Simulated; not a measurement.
# NaHF2, PBE: a self-consistent calculation at fixed positions

Program: an electronic-structure code (development build), plane waves with its own PAW datasets. The cell matches entry 1010284 of the Crystallography Open Database, at 1.016 times its volume per atom.

## Input

Lengths are in Å, energies in eV and positions fractional. Keys for the starting density, mixing and convergence are left out.

```yaml
crystal:
  lattice:
    - [1.189551, -3.265589, 0.0]
    - [0.0, 1.849444, -2.942559]
    - [3.88764, 3.265589, 0.0]
  atoms:
    - { symbol: Na, position: [0.0, 0.0, 0.0] }
    - { symbol: H, position: [0.5, 0.5, 0.5] }
    - { symbol: F, position: [0.41, 0.59, 0.23] }
    - { symbol: F, position: [0.59, 0.41, 0.77] }
kpoints:
  mp_grid: { grid: [6, 6, 4], shift: [0.0, 0.0, 0.0] }
magnetization:
  spin_polarized: false
scf:
  occupations: { method: fermi_dirac }
  lower_state_search: "off"
hamiltonian:
  pseudopotentials: { kind: paw }
  xc: pbe
basis:
  ecutwfc: 420
```

## Result

- Free energy: -3122.1731 eV per cell, -780.5433 eV per atom (its zero depends on the PAW datasets)
- Energy extrapolated to zero smearing: -3122.1731 eV per cell
- Valence electrons: 24
- k-points at the start of the run: 47
- Spin: not polarised

Electrons near each atom are the smooth valence density's integral over a sphere (radii in Å: Na 1.40, H 0.66, F 0.96). The spheres may overlap, only waves up to 11 Å⁻¹ are summed, and the values aren't ionic charges.

| Atom | Electrons |
|---|---|
| Na 1 | 8.46 |
| H 2 | 0.65 |
| F 3 | 6.73 |
| F 4 | 6.73 |

Long-wave Fourier components of the smooth valence density, as its integral over the cell times exp(-iG·r), in electrons:

| h k l | d, Å | Re | Im |
|---|---|---|---|
| 0 0 1 | 4.664 | 8.64 | 0.00 |
| 0 1 0 | 2.943 | -3.03 | 0.00 |
| 1 0 0 | 2.943 | -3.03 | 0.00 |
| 1 -1 -1 | 2.943 | -3.03 | 0.00 |
| 1 0 -1 | 2.765 | 11.4 | 0.00 |
| 1 -1 0 | 2.765 | 11.4 | 0.00 |
| 0 1 1 | 2.765 | 11.4 | 0.00 |
| 0 0 2 | 2.332 | -2.81 | 0.00 |
| 0 1 -1 | 2.281 | 0.38 | 0.00 |
| 1 0 1 | 2.281 | 0.38 | 0.00 |
| 1 -1 -2 | 2.281 | 0.38 | 0.00 |
| 1 0 -2 | 2.049 | 13.0 | 0.00 |
| 1 -1 1 | 2.049 | 13.0 | 0.00 |
| 0 1 2 | 2.049 | 13.0 | 0.00 |

This state isn't known to be the ground state.
